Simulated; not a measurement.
# Pt2Co6Y6, a composed functional: a self-consistent calculation at fixed positions

Program: an electronic-structure code (development build), plane waves with its own PAW datasets. The cell is a known structure type with other elements put in, at an estimated volume. It was generated, and needn't be a real material.

## Input

Lengths are in Å, energies in eV and positions fractional. Keys for the starting density, mixing and convergence are left out.

```yaml
crystal:
  lattice:
    - [4.024291, 0.0, 0.0]
    - [2.012146, -4.964078, 0.0]
    - [0.0, 0.0, -12.775996]
  atoms:
    - { symbol: Pt, position: [0.0, 0.0, 0.0] }
    - { symbol: Pt, position: [0.0, 0.0, 0.5] }
    - { symbol: Co, position: [0.6912, 0.6176, 0.75] }
    - { symbol: Co, position: [0.3088, 0.3824, 0.25] }
    - { symbol: "Y", position: [0.0017, 0.9966, 0.75] }
    - { symbol: "Y", position: [0.9983, 0.0034, 0.25] }
    - { symbol: Co, position: [0.5714, 0.8572, 0.9114] }
    - { symbol: Co, position: [0.4286, 0.1428, 0.4114] }
    - { symbol: Co, position: [0.4286, 0.1428, 0.0886] }
    - { symbol: Co, position: [0.5714, 0.8572, 0.5886] }
    - { symbol: "Y", position: [0.289, 0.422, 0.8959] }
    - { symbol: "Y", position: [0.711, 0.578, 0.3959] }
    - { symbol: "Y", position: [0.711, 0.578, 0.1041] }
    - { symbol: "Y", position: [0.289, 0.422, 0.6041] }
kpoints:
  mp_grid: { grid: [5, 4, 2], shift: [0.5, 0.0, 0.5] }
magnetization:
  spin_polarized: false
scf:
  occupations: { method: cold, width: 0.1362 }
  lower_state_search: "off"
hamiltonian:
  pseudopotentials: { kind: paw }
  xc: { exchange: r2scan, correlation: pbesol }
basis:
  ecutwfc: 500
```

## Result

- Free energy: -79117.1553 eV per cell, -5651.2254 eV per atom (its zero depends on the PAW datasets)
- Energy extrapolated to zero smearing: -79117.1516 eV per cell
- Valence electrons: 204
- k-points at the start of the run: 11
- Spin: not polarised

Electrons near each atom are the smooth valence density's integral over a sphere (radii in Å: Pt 1.40, Co 1.39, Y 1.40). The spheres may overlap, only waves up to 11 Å⁻¹ are summed, and the values aren't ionic charges.

| Atom | Electrons |
|---|---|
| Pt 1 | 17.28 |
| Pt 2 | 17.28 |
| Co 3 | 16.83 |
| Co 4 | 16.83 |
| Y 5 | 8.96 |
| Y 6 | 8.96 |
| Co 7 | 17.05 |
| Co 8 | 17.05 |
| Co 9 | 17.05 |
| Co 10 | 17.05 |
| Y 11 | 8.92 |
| Y 12 | 8.92 |
| Y 13 | 8.92 |
| Y 14 | 8.92 |

Long-wave Fourier components of the smooth valence density, as its integral over the cell times exp(-iG·r), in electrons:

| h k l | d, Å | Re | Im |
|---|---|---|---|
| 0 0 2 | 6.388 | 19.6 | 0.00 |
| 0 1 0 | 4.964 | 32.8 | 0.00 |
| 0 1 1 | 4.627 | -36.3 | 0.00 |
| 0 1 -1 | 4.627 | 36.3 | 0.00 |
| 0 1 2 | 3.920 | 43.5 | 0.00 |
| 0 1 -2 | 3.920 | 43.5 | 0.00 |
| 1 0 0 | 3.730 | -27.7 | 0.00 |
| 1 1 0 | 3.730 | -27.7 | 0.00 |
| 1 0 1 | 3.580 | -23.3 | 0.00 |
| 1 0 -1 | 3.580 | 23.3 | 0.00 |
| 1 1 1 | 3.580 | 23.3 | 0.00 |
| 1 1 -1 | 3.580 | -23.3 | 0.00 |
| 0 1 3 | 3.232 | -13.1 | 0.00 |
| 0 1 -3 | 3.232 | 13.1 | 0.00 |

This state isn't known to be the ground state.
